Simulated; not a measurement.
# N4F8C3, PBE: a self-consistent calculation at fixed positions

Program: an electronic-structure code (development build), plane waves with its own PAW datasets. The cell is a known structure type with other elements put in, then strained and with its atoms displaced. It was generated, and needn't be a real material.

## Input

Lengths are in Å, energies in eV and positions fractional. Keys for the starting density, mixing and convergence are left out.

```yaml
crystal:
  lattice:
    - [2.996322, 0.034738, 0.000223]
    - [-1.468077, 2.588654, -0.005926]
    - [-0.018781, -1.775729, 17.336442]
  atoms:
    - { symbol: "N", position: [0.102716, 0.206771, 0.297423] }
    - { symbol: "N", position: [0.893981, 0.802727, 0.70185] }
    - { symbol: F, position: [0.148122, 0.301198, 0.45071] }
    - { symbol: F, position: [0.865967, 0.716, 0.551367] }
    - { symbol: "N", position: [0.723063, 0.441081, 0.162565] }
    - { symbol: "N", position: [0.2799, 0.557587, 0.837618] }
    - { symbol: F, position: [0.782658, 0.544519, 0.326998] }
    - { symbol: F, position: [0.235807, 0.459727, 0.671265] }
    - { symbol: C, position: [0.815744, 0.636377, 0.43588] }
    - { symbol: C, position: [0.170077, 0.372494, 0.564651] }
    - { symbol: F, position: [0.669915, 0.351647, 0.054632] }
    - { symbol: F, position: [0.329635, 0.620848, 0.940978] }
    - { symbol: F, position: [0.082505, 0.132878, 0.191004] }
    - { symbol: F, position: [0.943198, 0.86598, 0.808721] }
    - { symbol: C, position: [0.009629, 0.018783, 0.998686] }
kpoints:
  mp_grid: { grid: [7, 7, 1], shift: [0.0, 0.0, 0.5] }
magnetization:
  spin_polarized: false
scf:
  occupations: { method: fermi_dirac }
  lower_state_search: "off"
hamiltonian:
  pseudopotentials: { kind: paw }
  xc: pbe
basis:
  ecutwfc: 420
```

## Result

- Free energy: -8693.5567 eV per cell, -579.5704 eV per atom (its zero depends on the PAW datasets)
- Energy extrapolated to zero smearing: -8693.4004 eV per cell
- Valence electrons: 88
- k-points at the start of the run: 25
- Spin: not polarised

Electrons near each atom are the smooth valence density's integral over a sphere (radii in Å: N 1.02, F 0.96, C 1.06). The spheres may overlap, only waves up to 11 Å⁻¹ are summed, and the values aren't ionic charges.

| Atom | Electrons |
|---|---|
| N 1 | 4.34 |
| N 2 | 4.33 |
| F 3 | 6.72 |
| F 4 | 6.73 |
| N 5 | 4.29 |
| N 6 | 4.31 |
| F 7 | 6.60 |
| F 8 | 6.60 |
| C 9 | 3.32 |
| C 10 | 3.36 |
| F 11 | 6.59 |
| F 12 | 6.60 |
| F 13 | 6.58 |
| F 14 | 6.58 |
| C 15 | 2.97 |

Long-wave Fourier components of the smooth valence density, as its integral over the cell times exp(-iG·r), in electrons:

| h k l | d, Å | Re | Im |
|---|---|---|---|
| 0 0 1 | 17.332 | -2.70 | 0.27 |
| 0 0 2 | 8.666 | 0.18 | 0.05 |
| 0 0 3 | 5.777 | -0.86 | 0.73 |
| 0 0 4 | 4.333 | 2.70 | 0.02 |
| 0 0 5 | 3.466 | 1.40 | -0.31 |
| 0 0 6 | 2.889 | 13.8 | 0.13 |
| 1 0 0 | 2.620 | 18.4 | -0.96 |
| 1 0 -1 | 2.611 | -17.3 | 0.09 |
| 0 1 -1 | 2.603 | 19.6 | -0.92 |
| 0 1 0 | 2.591 | -16.2 | -0.43 |
| 1 0 1 | 2.571 | -1.42 | -0.09 |
| 1 -1 0 | 2.568 | 18.9 | -0.11 |
| 1 -1 1 | 2.560 | -15.7 | 0.26 |
| 0 1 -2 | 2.557 | 1.17 | 0.09 |

This state isn't known to be the ground state.
